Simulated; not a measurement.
# In, PBE: a self-consistent calculation at fixed positions

Program: an electronic-structure code (development build), plane waves with its own PAW datasets. The system is an isolated atom, molecule or cluster in a periodic box.

## Input

Lengths are in Å, energies in eV and positions fractional. Keys for the starting density, mixing and convergence are left out.

```yaml
crystal:
  lattice:
    - [11.768407, 0.0, 0.0]
    - [0.0, 8.645629, 0.0]
    - [0.0, 0.0, 9.576249]
  atoms:
    - { symbol: In, position: [0.332346, 0.272401, 0.592083] }
kpoints:
  mp_grid: { grid: [1, 1, 1], shift: [0.0, 0.0, 0.0] }
magnetization:
  spin_polarized: false
scf:
  occupations: { method: fermi_dirac }
  lower_state_search: "off"
hamiltonian:
  pseudopotentials: { kind: paw }
  xc: pbe
basis:
  ecutwfc: 420
```

## Result

- Free energy: -5595.5518 eV per cell, -5595.5518 eV per atom (its zero depends on the PAW datasets)
- Energy extrapolated to zero smearing: -5595.4174 eV per cell
- Valence electrons: 13
- k-points at the start of the run: 1
- Spin: not polarised

Electrons near each atom are the smooth valence density's integral over a sphere (radii in Å: In 1.40). The spheres may overlap, only waves up to 11 Å⁻¹ are summed, and the values aren't ionic charges.

| Atom | Electrons |
|---|---|
| In 1 | 11.24 |

Long-wave Fourier components of the smooth valence density, as its integral over the cell times exp(-iG·r), in electrons:

| h k l | d, Å | Re | Im |
|---|---|---|---|
| 1 0 0 | 11.768 | -6.12 | -10.8 |
| 0 0 1 | 9.576 | -10.1 | 6.62 |
| 0 1 0 | 8.646 | -1.68 | -11.8 |
| 1 0 1 | 7.428 | 10.3 | 5.30 |
| 1 0 -1 | 7.428 | -0.71 | 11.6 |
| 1 1 0 | 6.968 | -9.04 | 6.99 |
| 1 -1 0 | 6.968 | 10.6 | -4.21 |
| 0 1 1 | 6.417 | 7.38 | 8.43 |
| 0 1 -1 | 6.417 | -4.75 | 10.2 |
| 2 0 0 | 5.884 | -5.55 | 9.34 |
| 1 1 1 | 5.634 | 3.53 | -10.2 |
| 1 1 -1 | 5.634 | 10.7 | -0.86 |
| 1 -1 1 | 5.634 | -6.21 | 8.79 |
| 1 -1 -1 | 5.634 | -10.5 | -2.16 |

This state isn't known to be the ground state.
